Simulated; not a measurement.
# SrCoO3, a composed functional: a self-consistent calculation at fixed positions

Program: an electronic-structure code (development build), plane waves with its own PAW datasets. The cell is a known structure type with other elements put in, at an estimated volume. It was generated, and needn't be a real material.

## Input

Lengths are in Å, energies in eV and positions fractional. Keys for the starting density, mixing and convergence are left out.

```yaml
crystal:
  lattice:
    - [3.807219, 0.0, 0.0]
    - [0.0, 3.807219, 0.0]
    - [0.0, 0.0, 3.807219]
  atoms:
    - { symbol: Sr, position: [0.5, 0.5, 0.5] }
    - { symbol: Co, position: [0.0, 0.0, 0.0], spin: 3.0 }
    - { symbol: O, position: [0.5, 0.0, 0.0] }
    - { symbol: O, position: [0.0, 0.5, 0.0] }
    - { symbol: O, position: [0.0, 0.0, 0.5] }
kpoints:
  mp_grid: { grid: [5, 5, 5], shift: [0, 0, 0] }
magnetization:
  spin_polarized: true
scf:
  occupations: { method: fermi_dirac }
hamiltonian:
  pseudopotentials: { kind: paw }
  xc: { exchange: pbe, correlation: pbe, exx: { coeff: 0.354 } }
basis:
  ecutwfc: 420
```

## Result

- Free energy: -10374.1230 eV per cell, -2074.8246 eV per atom (its zero depends on the PAW datasets)
- Energy extrapolated to zero smearing: -10374.1222 eV per cell
- Valence electrons: 45
- k-points at the start of the run: 10
- Spin: collinear
- Total spin moment of the cell: about 3.0 μB

Electrons near each atom are the smooth valence density's integral over a sphere (radii in Å: Sr 1.40, Co 1.39, O 0.95). The spheres may overlap, only waves up to 11 Å⁻¹ are summed, and the values aren't ionic charges. The spin moments are the program's own, from other spheres that don't overlap.

| Atom | Electrons | Spin moment, μB |
|---|---|---|
| Sr 1 | 8.09 | 0.00 |
| Co 2 | 17.56 | 2.83 |
| O 3 | 5.74 | 0.07 |
| O 4 | 5.71 | -0.14 |
| O 5 | 5.74 | 0.07 |

Long-wave Fourier components of the smooth valence density, as its integral over the cell times exp(-iG·r), in electrons:

| h k l | d, Å | Re | Im |
|---|---|---|---|
| 0 0 1 | 3.807 | 12.6 | 0.00 |
| 0 1 0 | 3.807 | 12.6 | 0.00 |
| 1 0 0 | 3.807 | 12.6 | 0.00 |
| 0 1 1 | 2.692 | 11.3 | 0.00 |
| 0 1 -1 | 2.692 | 11.3 | 0.00 |
| 1 0 1 | 2.692 | 11.2 | 0.00 |
| 1 0 -1 | 2.692 | 11.4 | 0.00 |
| 1 1 0 | 2.692 | 11.3 | 0.00 |
| 1 -1 0 | 2.692 | 11.3 | 0.00 |
| 1 1 1 | 2.198 | -3.05 | 0.00 |
| 1 1 -1 | 2.198 | -2.98 | 0.00 |
| 1 -1 1 | 2.198 | -3.05 | 0.00 |
| 1 -1 -1 | 2.198 | -2.97 | 0.00 |
| 0 0 2 | 1.904 | 19.5 | 0.00 |

This state isn't known to be the ground state.
